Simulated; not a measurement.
# O4Ag2In2, PBE0: a self-consistent calculation at fixed positions

Program: an electronic-structure code (development build), plane waves with its own PAW datasets. The cell is a known structure type with other elements put in, at an estimated volume. It was generated, and needn't be a real material.

## Input

Lengths are in Å, energies in eV and positions fractional. Keys for the starting density, mixing and convergence are left out.

```yaml
crystal:
  lattice:
    - [1.674759, 2.900765, 0.0]
    - [-1.674759, 2.900765, 0.0]
    - [0.0, 0.0, 12.579751]
  atoms:
    - { symbol: O, position: [0.3333, 0.3334, 0.0841] }
    - { symbol: O, position: [0.6666, 0.6667, 0.5841] }
    - { symbol: O, position: [0.3333, 0.3334, 0.4159] }
    - { symbol: O, position: [0.6667, 0.6667, 0.9159] }
    - { symbol: Ag, position: [0.3333, 0.3334, 0.25] }
    - { symbol: Ag, position: [0.6666, 0.6667, 0.75] }
    - { symbol: In, position: [0.0, 0.0, 0.0] }
    - { symbol: In, position: [0.0, 0.0, 0.5] }
kpoints:
  mp_grid: { grid: [4, 4, 1], shift: [0, 0, 0] }
magnetization:
  spin_polarized: false
scf:
  occupations: { method: fermi_dirac }
hamiltonian:
  pseudopotentials: { kind: paw }
  xc: pbe0
basis:
  ecutwfc: 420
```

## Result

The hybrid ran on the mesh above. Its free energy and density were then corrected to a 6×6×2 mesh, by adding the change that a PBE run showed between the two meshes.

- Free energy: -28656.0709 eV per cell, -3582.0089 eV per atom (its zero depends on the PAW datasets)
- Valence electrons: 88
- k-points at the start of the run: 10
- Spin: not polarised

Electrons near each atom are the smooth valence density's integral over a sphere (radii in Å: O 0.95, Ag 1.40, In 1.40). The spheres may overlap, only waves up to 11 Å⁻¹ are summed, and the values aren't ionic charges.

| Atom | Electrons |
|---|---|
| O 1 | 5.70 |
| O 2 | 5.70 |
| O 3 | 5.70 |
| O 4 | 5.70 |
| Ag 5 | 18.09 |
| Ag 6 | 18.09 |
| In 7 | 11.52 |
| In 8 | 11.52 |

Long-wave Fourier components of the smooth valence density, as the integral over the cell of the density times exp(-iG·r), in electrons:

| h k l | d, Å | Re | Im |
|---|---|---|---|
| 0 0 2 | 6.290 | -0.82 | 0.00 |
| 0 0 4 | 3.145 | 32.3 | 0.00 |
| 0 1 0 | 2.901 | -6.60 | 0.01 |
| 1 0 0 | 2.901 | -6.60 | -0.01 |
| 1 1 0 | 2.901 | -6.59 | 0.00 |
| 0 1 1 | 2.827 | -28.5 | 0.01 |
| 0 1 -1 | 2.827 | 28.5 | -0.01 |
| 1 0 1 | 2.827 | -28.5 | -0.01 |
| 1 0 -1 | 2.827 | 28.5 | 0.01 |
| 1 1 1 | 2.827 | 28.5 | 0.00 |
| 1 1 -1 | 2.827 | -28.5 | 0.00 |
| 0 1 2 | 2.634 | 20.8 | 0.00 |
| 0 1 -2 | 2.634 | 20.8 | 0.00 |
| 1 0 2 | 2.634 | 20.8 | 0.00 |

This state isn't known to be the ground state.
